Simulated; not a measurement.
# Ge2CaZr2, r2SCAN: a self-consistent calculation at fixed positions

Program: an electronic-structure code (development build), plane waves with its own PAW datasets. The cell is a known structure type with other elements put in, then strained and with its atoms displaced. It was generated, and needn't be a real material.

## Input

Lengths are in Å, energies in eV and positions fractional. Keys for the starting density, mixing and convergence are left out.

```yaml
crystal:
  lattice:
    - [0.028866, 4.147642, 0.027975]
    - [4.197892, 0.028866, -0.036803]
    - [2.160803, 2.052205, -5.506608]
  atoms:
    - { symbol: Ge, position: [0.375424, 0.406387, 0.229342] }
    - { symbol: Ge, position: [0.6112, 0.607751, 0.770179] }
    - { symbol: Ca, position: [0.006008, 0.987209, 0.01351] }
    - { symbol: Zr, position: [0.776438, 0.251759, 0.515499] }
    - { symbol: Zr, position: [0.247153, 0.737094, 0.497427] }
kpoints:
  mp_grid: { grid: [5, 5, 3], shift: [0.5, 0.0, 0.0] }
magnetization:
  spin_polarized: false
scf:
  occupations: { method: gaussian, width: 0.158 }
  lower_state_search: "off"
hamiltonian:
  pseudopotentials: { kind: paw }
  xc: r2scan
basis:
  ecutwfc: 500
```

## Result

- Free energy: -18818.3780 eV per cell, -3763.6756 eV per atom (its zero depends on the PAW datasets)
- Energy extrapolated to zero smearing: -18818.3544 eV per cell
- Valence electrons: 62
- k-points at the start of the run: 38
- Spin: not polarised

Electrons near each atom are the smooth valence density's integral over a sphere (radii in Å: Ge 1.40, Ca 1.40, Zr 1.40). The spheres may overlap, only waves up to 11 Å⁻¹ are summed, and the values aren't ionic charges.

| Atom | Electrons |
|---|---|
| Ge 1 | 13.56 |
| Ge 2 | 13.58 |
| Ca 3 | 8.54 |
| Zr 4 | 10.51 |
| Zr 5 | 10.52 |

Long-wave Fourier components of the smooth valence density, as its integral over the cell times exp(-iG·r), in electrons:

| h k l | d, Å | Re | Im |
|---|---|---|---|
| 0 0 1 | 5.501 | -7.83 | 0.10 |
| 0 1 1 | 3.945 | -6.88 | 0.63 |
| 0 1 0 | 3.899 | -11.8 | 1.32 |
| 1 0 0 | 3.898 | -8.12 | -1.07 |
| 1 0 1 | 3.863 | -12.4 | -1.31 |
| 1 1 1 | 2.971 | 13.5 | 0.66 |
| 1 -1 0 | 2.929 | 13.1 | 2.26 |
| 0 1 2 | 2.786 | 15.3 | -0.89 |
| 1 0 -1 | 2.766 | 15.6 | 0.72 |
| 0 0 2 | 2.751 | -2.33 | -1.81 |
| 0 1 -1 | 2.738 | 13.9 | 0.41 |
| 1 0 2 | 2.729 | 17.2 | -0.91 |
| 1 1 2 | 2.617 | 15.5 | -1.78 |
| 1 1 0 | 2.611 | 18.2 | -0.20 |

This state isn't known to be the ground state.
